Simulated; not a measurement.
# Co2Li2O4, r2SCAN: a self-consistent calculation at fixed positions

Program: an electronic-structure code (development build), plane waves with its own PAW datasets. The cell is a known structure type with other elements put in, at an estimated volume. It was generated, and needn't be a real material.

## Input

Lengths are in Å, energies in eV and positions fractional. Keys for the starting density, mixing and convergence are left out.

```yaml
crystal:
  lattice:
    - [2.990103, 0.0, 0.0]
    - [-2.990102, 1.726338, 9.438962]
    - [1.495051, -2.589508, 0.0]
  atoms:
    - { symbol: Co, position: [0.0, 0.0, 0.0], spin: 3.0 }
    - { symbol: Co, position: [0.0, 0.5, 0.0], spin: -3.0 }
    - { symbol: Li, position: [0.5, 0.25, 0.5] }
    - { symbol: Li, position: [0.5, 0.75, 0.5] }
    - { symbol: O, position: [0.25, 0.375, 0.25] }
    - { symbol: O, position: [0.25, 0.875, 0.25] }
    - { symbol: O, position: [0.75, 0.125, 0.75] }
    - { symbol: O, position: [0.75, 0.625, 0.75] }
kpoints:
  mp_grid: { grid: [7, 2, 7], shift: [0.0, 0.5, 0.0] }
magnetization:
  spin_polarized: true
scf:
  occupations: { method: fermi_dirac }
hamiltonian:
  pseudopotentials: { kind: paw }
  xc: r2scan
basis:
  ecutwfc: 500
```

## Result

- Free energy: -12949.3376 eV per cell, -1618.6672 eV per atom (its zero depends on the PAW datasets)
- Energy extrapolated to zero smearing: -12949.3375 eV per cell
- Valence electrons: 64
- k-points at the start of the run: 49 (the crystal's symmetry wasn't imposed)
- Spin: collinear, with every site's spin moment under 0.01 μB

Electrons near each atom are the smooth valence density's integral over a sphere (radii in Å: Co 1.39, Li 1.40, O 0.95). The spheres may overlap, only waves up to 11 Å⁻¹ are summed, and the values aren't ionic charges.

| Atom | Electrons |
|---|---|
| Co 1 | 16.60 |
| Co 2 | 16.60 |
| Li 3 | 3.40 |
| Li 4 | 3.40 |
| O 5 | 5.62 |
| O 6 | 5.62 |
| O 7 | 5.62 |
| O 8 | 5.62 |

Long-wave Fourier components of the smooth valence density, as its integral over the cell times exp(-iG·r), in electrons:

| h k l | d, Å | Re | Im |
|---|---|---|---|
| 0 2 0 | 4.720 | 24.6 | 0.00 |
| 0 0 1 | 2.547 | 19.3 | 0.00 |
| 1 0 0 | 2.547 | 19.3 | 0.00 |
| 1 -2 1 | 2.547 | 19.3 | 0.00 |
| 0 2 -1 | 2.432 | 10.3 | 0.00 |
| 1 -2 0 | 2.432 | 10.2 | 0.00 |
| 1 0 1 | 2.432 | 10.3 | 0.00 |
| 0 4 0 | 2.360 | 10.3 | 0.00 |
| 0 2 1 | 2.090 | 35.6 | 0.00 |
| 1 2 0 | 2.090 | 35.6 | 0.00 |
| 1 -4 1 | 2.090 | 35.6 | 0.00 |
| 0 4 -1 | 1.911 | 15.5 | 0.00 |
| 1 -4 0 | 1.911 | 15.5 | 0.00 |
| 1 2 1 | 1.911 | 15.5 | 0.00 |

This state isn't known to be the ground state.
